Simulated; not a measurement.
# NRu, PBE: a self-consistent calculation at fixed positions

Program: an electronic-structure code (development build), plane waves with its own PAW datasets. The cell is a known structure type with other elements put in, then strained and with its atoms displaced. It was generated, and needn't be a real material.

## Input

Lengths are in Å, energies in eV and positions fractional. Keys for the starting density, mixing and convergence are left out.

```yaml
crystal:
  lattice:
    - [-0.064954, 2.246525, 2.147217]
    - [2.196226, -0.052353, 2.134616]
    - [2.102521, 2.140219, 0.041352]
  atoms:
    - { symbol: "N", position: [0.524532, 0.458806, 0.570458] }
    - { symbol: Ru, position: [0.024983, 0.015913, 0.020338] }
kpoints:
  mp_grid: { grid: [7, 7, 7], shift: [0.0, 0.0, 0.0] }
magnetization:
  spin_polarized: false
scf:
  occupations: { method: fermi_dirac }
  lower_state_search: "off"
hamiltonian:
  pseudopotentials: { kind: paw }
  xc: pbe
basis:
  ecutwfc: 420
```

## Result

- Free energy: -6260.9880 eV per cell, -3130.4940 eV per atom (its zero depends on the PAW datasets)
- Energy extrapolated to zero smearing: -6260.9450 eV per cell
- Valence electrons: 21
- k-points at the start of the run: 172
- Spin: not polarised

Electrons near each atom are the smooth valence density's integral over a sphere (radii in Å: N 1.02, Ru 1.40). The spheres may overlap, only waves up to 11 Å⁻¹ are summed, and the values aren't ionic charges.

| Atom | Electrons |
|---|---|
| N 1 | 4.92 |
| Ru 2 | 15.39 |

Long-wave Fourier components of the smooth valence density, as its integral over the cell times exp(-iG·r), in electrons:

| h k l | d, Å | Re | Im |
|---|---|---|---|
| 1 0 0 | 2.576 | 5.29 | -0.85 |
| 0 1 0 | 2.557 | 5.36 | -1.60 |
| 1 1 1 | 2.481 | 4.70 | -2.05 |
| 0 0 1 | 2.417 | 5.17 | 0.22 |
| 1 0 1 | 2.215 | 8.48 | -3.23 |
| 0 1 1 | 2.178 | 8.72 | -1.92 |
| 1 1 0 | 2.120 | 8.35 | -1.39 |
| 1 -1 0 | 1.612 | 4.93 | -0.73 |
| 2 1 1 | 1.551 | 3.94 | -2.30 |
| 1 2 1 | 1.530 | 4.01 | -1.62 |
| 0 1 -1 | 1.512 | 4.00 | 0.78 |
| 1 0 -1 | 1.508 | 4.17 | 0.21 |
| 1 1 2 | 1.499 | 3.46 | -2.27 |
| 2 0 1 | 1.363 | 1.50 | -0.52 |

This state isn't known to be the ground state.
